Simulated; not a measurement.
# Ga4Li4S8, r2SCAN: a self-consistent calculation at fixed positions

Program: an electronic-structure code (development build), plane waves with its own PAW datasets. The cell matches entry 1531588 of the Crystallography Open Database, at 1.050 times its volume per atom.

## Input

Lengths are in Å, energies in eV and positions fractional. Keys for the starting density, mixing and convergence are left out.

```yaml
crystal:
  lattice:
    - [6.619175, 0.0, 0.0]
    - [0.0, 7.990713, 0.0]
    - [0.0, 0.0, 6.318567]
  atoms:
    - { symbol: Ga, position: [0.07347, 0.87402, 0.62281] }
    - { symbol: Ga, position: [0.92653, 0.12598, 0.12281] }
    - { symbol: Ga, position: [0.42653, 0.37402, 0.12281] }
    - { symbol: Ga, position: [0.57347, 0.62598, 0.62281] }
    - { symbol: Li, position: [0.417, 0.877, 0.116] }
    - { symbol: Li, position: [0.583, 0.123, 0.616] }
    - { symbol: Li, position: [0.083, 0.377, 0.616] }
    - { symbol: Li, position: [0.917, 0.623, 0.116] }
    - { symbol: S, position: [0.0662, 0.8836, 0.9894] }
    - { symbol: S, position: [0.9338, 0.1164, 0.4894] }
    - { symbol: S, position: [0.4338, 0.3836, 0.4894] }
    - { symbol: S, position: [0.5662, 0.6164, 0.9894] }
    - { symbol: S, position: [0.9056, 0.6367, 0.508] }
    - { symbol: S, position: [0.0944, 0.3633, 0.008] }
    - { symbol: S, position: [0.5944, 0.1367, 0.008] }
    - { symbol: S, position: [0.4056, 0.8633, 0.508] }
kpoints:
  mp_grid: { grid: [3, 3, 3], shift: [0.5, 0.0, 0.0] }
magnetization:
  spin_polarized: false
scf:
  occupations: { method: fermi_dirac }
  lower_state_search: "off"
hamiltonian:
  pseudopotentials: { kind: paw }
  xc: r2scan
basis:
  ecutwfc: 500
```

## Result

- Free energy: -23247.1239 eV per cell, -1452.9452 eV per atom (its zero depends on the PAW datasets)
- Energy extrapolated to zero smearing: -23247.1239 eV per cell
- Valence electrons: 112
- k-points at the start of the run: 8
- Spin: not polarised

Electrons near each atom are the smooth valence density's integral over a sphere (radii in Å: Ga 1.40, Li 1.40, S 1.32). The spheres may overlap, only waves up to 11 Å⁻¹ are summed, and the values aren't ionic charges.

| Atom | Electrons |
|---|---|
| Ga 1 | 12.17 |
| Ga 2 | 12.17 |
| Ga 3 | 12.17 |
| Ga 4 | 12.17 |
| Li 5 | 2.78 |
| Li 6 | 2.78 |
| Li 7 | 2.78 |
| Li 8 | 2.78 |
| S 9 | 5.41 |
| S 10 | 5.41 |
| S 11 | 5.41 |
| S 12 | 5.41 |
| S 13 | 5.40 |
| S 14 | 5.40 |
| S 15 | 5.40 |
| S 16 | 5.40 |

Long-wave Fourier components of the smooth valence density, as its integral over the cell times exp(-iG·r), in electrons:

| h k l | d, Å | Re | Im |
|---|---|---|---|
| 1 1 0 | 5.097 | 24.5 | 0.00 |
| 1 -1 0 | 5.097 | 24.5 | 0.00 |
| 0 1 1 | 4.956 | -18.9 | -19.1 |
| 0 1 -1 | 4.956 | 18.9 | -19.1 |
| 0 2 0 | 3.995 | -0.90 | 0.00 |
| 1 1 1 | 3.967 | 7.53 | 7.80 |
| 1 1 -1 | 3.967 | -7.53 | 7.80 |
| 1 -1 1 | 3.967 | 7.53 | 7.80 |
| 1 -1 -1 | 3.967 | -7.53 | 7.80 |
| 1 2 0 | 3.421 | 33.5 | 0.00 |
| 1 -2 0 | 3.421 | -33.5 | 0.00 |
| 2 0 0 | 3.310 | 39.7 | 0.00 |
| 0 0 2 | 3.159 | 25.0 | -44.1 |
| 2 1 0 | 3.058 | 13.5 | 0.00 |

This state isn't known to be the ground state.
